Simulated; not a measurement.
# BiKBr6Cs2, PBE: a self-consistent calculation at fixed positions

Program: an electronic-structure code (development build), plane waves with its own PAW datasets. The cell is a known structure type with other elements put in, then strained and with its atoms displaced. It was generated, and needn't be a real material.

## Input

Lengths are in Å, energies in eV and positions fractional. Keys for the starting density, mixing and convergence are left out.

```yaml
crystal:
  lattice:
    - [0.121431, 5.424507, 5.728498]
    - [5.409589, 0.228243, 5.621686]
    - [5.602613, 5.510719, 0.035219]
  atoms:
    - { symbol: Bi, position: [0.006368, 0.992632, 0.01922] }
    - { symbol: K, position: [0.519718, 0.505124, 0.480524] }
    - { symbol: Br, position: [0.795943, 0.222154, 0.249068] }
    - { symbol: Br, position: [0.225682, 0.77869, 0.233827] }
    - { symbol: Br, position: [0.242701, 0.790668, 0.756054] }
    - { symbol: Br, position: [0.757867, 0.231735, 0.781779] }
    - { symbol: Br, position: [0.215784, 0.260743, 0.77358] }
    - { symbol: Br, position: [0.782249, 0.731738, 0.248034] }
    - { symbol: Cs, position: [0.236415, 0.248159, 0.254813] }
    - { symbol: Cs, position: [0.75534, 0.73673, 0.732103] }
kpoints:
  mp_grid: { grid: [3, 3, 3], shift: [0.5, 0.0, 0.5] }
magnetization:
  spin_polarized: false
scf:
  occupations: { method: cold, width: 0.1218 }
  lower_state_search: "off"
hamiltonian:
  pseudopotentials: { kind: paw }
  xc: pbe
basis:
  ecutwfc: 420
```

## Result

- Free energy: -41984.8702 eV per cell, -4198.4870 eV per atom (its zero depends on the PAW datasets)
- Energy extrapolated to zero smearing: -41984.8702 eV per cell
- Valence electrons: 84
- k-points at the start of the run: 14
- Spin: not polarised

Electrons near each atom are the smooth valence density's integral over a sphere (radii in Å: Bi 1.40, K 1.40, Br 1.40, Cs 1.40). The spheres may overlap, only waves up to 11 Å⁻¹ are summed, and the values aren't ionic charges.

| Atom | Electrons |
|---|---|
| Bi 1 | 13.13 |
| K 2 | 7.99 |
| Br 3 | 6.26 |
| Br 4 | 6.37 |
| Br 5 | 6.21 |
| Br 6 | 6.21 |
| Br 7 | 6.16 |
| Br 8 | 6.17 |
| Cs 9 | 6.69 |
| Cs 10 | 6.69 |

Long-wave Fourier components of the smooth valence density, as its integral over the cell times exp(-iG·r), in electrons:

| h k l | d, Å | Re | Im |
|---|---|---|---|
| 1 1 1 | 6.481 | 7.99 | -1.19 |
| 0 0 1 | 6.425 | 6.89 | -2.51 |
| 1 0 0 | 6.279 | 11.2 | 0.37 |
| 0 1 0 | 6.121 | 7.43 | 0.54 |
| 1 1 0 | 5.656 | 17.7 | -3.90 |
| 0 1 1 | 5.438 | 17.8 | -2.09 |
| 1 0 1 | 5.345 | 17.4 | -4.86 |
| 1 0 -1 | 3.948 | 16.9 | 0.29 |
| 2 1 1 | 3.937 | 16.4 | -3.61 |
| 1 1 2 | 3.929 | 16.6 | 1.07 |
| 1 2 1 | 3.893 | 16.9 | 1.74 |
| 0 1 -1 | 3.835 | 16.4 | -0.37 |
| 1 -1 0 | 3.705 | 16.3 | -1.72 |
| 2 2 1 | 3.412 | 3.24 | -0.22 |

This state isn't known to be the ground state.
